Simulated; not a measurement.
# Zr4, a composed functional: a self-consistent calculation at fixed positions

Program: an electronic-structure code (development build), plane waves with its own PAW datasets. The cell is a slab in vacuum. It was generated, and needn't be a real material.

## Input

Lengths are in Å, energies in eV and positions fractional. Keys for the starting density, mixing and convergence are left out.

```yaml
crystal:
  lattice:
    - [3.465715, 0.0, 0.0]
    - [-1.201326, -3.228907, 0.0]
    - [0.0, 0.0, 19.755927]
  atoms:
    - { symbol: Zr, position: [0.863635, 0.837539, 0.090812] }
    - { symbol: Zr, position: [0.257209, 0.187052, 0.223738] }
    - { symbol: Zr, position: [0.574739, 0.554096, 0.353111] }
    - { symbol: Zr, position: [0.210355, 0.073436, 0.510589] }
kpoints:
  mp_grid: { grid: [6, 6, 1], shift: [0.5, 0.0, 0.0] }
magnetization:
  spin_polarized: false
scf:
  occupations: { method: fermi_dirac, width: 0.0209 }
  lower_state_search: "off"
hamiltonian:
  pseudopotentials: { kind: paw }
  xc: { exchange: r2scan, correlation: pbe }
basis:
  ecutwfc: 500
```

## Result

- Free energy: -16772.4714 eV per cell, -4193.1178 eV per atom (its zero depends on the PAW datasets)
- Energy extrapolated to zero smearing: -16772.4630 eV per cell
- Valence electrons: 48
- k-points at the start of the run: 18
- Spin: not polarised

Electrons near each atom are the smooth valence density's integral over a sphere (radii in Å: Zr 1.40). The spheres may overlap, only waves up to 11 Å⁻¹ are summed, and the values aren't ionic charges.

| Atom | Electrons |
|---|---|
| Zr 1 | 9.74 |
| Zr 2 | 9.81 |
| Zr 3 | 9.70 |
| Zr 4 | 9.63 |

Long-wave Fourier components of the smooth valence density, as its integral over the cell times exp(-iG·r), in electrons:

| h k l | d, Å | Re | Im |
|---|---|---|---|
| 0 0 1 | 19.756 | -7.01 | -26.6 |
| 0 0 2 | 9.878 | 2.02 | -4.45 |
| 0 0 3 | 6.585 | -6.81 | -2.81 |
| 0 0 4 | 4.939 | 2.13 | -8.10 |
| 0 0 5 | 3.951 | -8.43 | 2.80 |
| 0 0 6 | 3.293 | 1.00 | -10.2 |
| 1 0 0 | 3.248 | -0.33 | -4.74 |
| 0 1 0 | 3.229 | 5.27 | -1.14 |
| 1 0 1 | 3.205 | 4.08 | 9.63 |
| 1 0 -1 | 3.205 | 6.24 | 4.46 |
| 0 1 1 | 3.187 | 0.15 | 5.60 |
| 0 1 -1 | 3.187 | 2.13 | 4.05 |
| 1 0 2 | 3.086 | 3.66 | -7.66 |
| 1 0 -2 | 3.086 | 5.74 | 9.87 |

This state isn't known to be the ground state.
